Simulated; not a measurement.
# K2OsO2Cl4, PBE: a self-consistent calculation at fixed positions

Program: an electronic-structure code (development build), plane waves with its own PAW datasets. The cell matches entry 2310430 of the Crystallography Open Database, at 0.983 times its volume per atom.

## Input

Lengths are in Å, energies in eV and positions fractional. Keys for the starting density, mixing and convergence are left out.

```yaml
crystal:
  lattice:
    - [-3.475066, 3.475066, 4.350419]
    - [3.475066, -3.475066, 4.350419]
    - [3.475066, 3.475066, -4.350419]
  atoms:
    - { symbol: K, position: [0.75, 0.25, 0.5] }
    - { symbol: K, position: [0.25, 0.75, 0.5] }
    - { symbol: Os, position: [0.0, 0.0, 0.0] }
    - { symbol: O, position: [0.1999, 0.1999, 0.0] }
    - { symbol: O, position: [0.8001, 0.8001, 0.0] }
    - { symbol: Cl, position: [0.2406, 0.2406, 0.4812] }
    - { symbol: Cl, position: [0.2406, 0.7594, 0.0] }
    - { symbol: Cl, position: [0.7594, 0.7594, 0.5188] }
    - { symbol: Cl, position: [0.7594, 0.2406, 0.0] }
kpoints:
  mp_grid: { grid: [4, 4, 4], shift: [0.5, 0.5, 0.5] }
magnetization:
  spin_polarized: false
scf:
  occupations: { method: fermi_dirac }
  lower_state_search: "off"
hamiltonian:
  pseudopotentials: { kind: paw }
  xc: pbe
basis:
  ecutwfc: 420
```

## Result

- Free energy: -19919.6640 eV per cell, -2213.2960 eV per atom (its zero depends on the PAW datasets)
- Energy extrapolated to zero smearing: -19919.6637 eV per cell
- Valence electrons: 74
- k-points at the start of the run: 11
- Spin: not polarised

Electrons near each atom are the smooth valence density's integral over a sphere (radii in Å: K 1.40, Os 1.40, O 0.95, Cl 1.28). The spheres may overlap, only waves up to 11 Å⁻¹ are summed, and the values aren't ionic charges.

| Atom | Electrons |
|---|---|
| K 1 | 7.81 |
| K 2 | 7.81 |
| Os 3 | 15.94 |
| O 4 | 5.67 |
| O 5 | 5.67 |
| Cl 6 | 6.27 |
| Cl 7 | 6.27 |
| Cl 8 | 6.27 |
| Cl 9 | 6.27 |

Long-wave Fourier components of the smooth valence density, as its integral over the cell times exp(-iG·r), in electrons:

| h k l | d, Å | Re | Im |
|---|---|---|---|
| 0 1 0 | 5.430 | 17.7 | 0.00 |
| 0 1 -1 | 5.430 | 17.7 | 0.00 |
| 1 0 0 | 5.430 | 17.7 | 0.00 |
| 1 0 -1 | 5.430 | 17.7 | 0.00 |
| 0 0 1 | 4.915 | 9.51 | 0.00 |
| 1 -1 0 | 4.915 | 9.51 | 0.00 |
| 1 1 -1 | 4.350 | 10.6 | 0.00 |
| 1 -1 1 | 3.475 | 14.3 | 0.00 |
| 1 -1 -1 | 3.475 | 14.3 | 0.00 |
| 0 2 -1 | 3.257 | 12.8 | 0.00 |
| 1 1 0 | 3.257 | 12.8 | 0.00 |
| 1 1 -2 | 3.257 | 12.8 | 0.00 |
| 2 0 -1 | 3.257 | 12.8 | 0.00 |
| 0 1 1 | 2.927 | 10.5 | 0.00 |

This state isn't known to be the ground state.
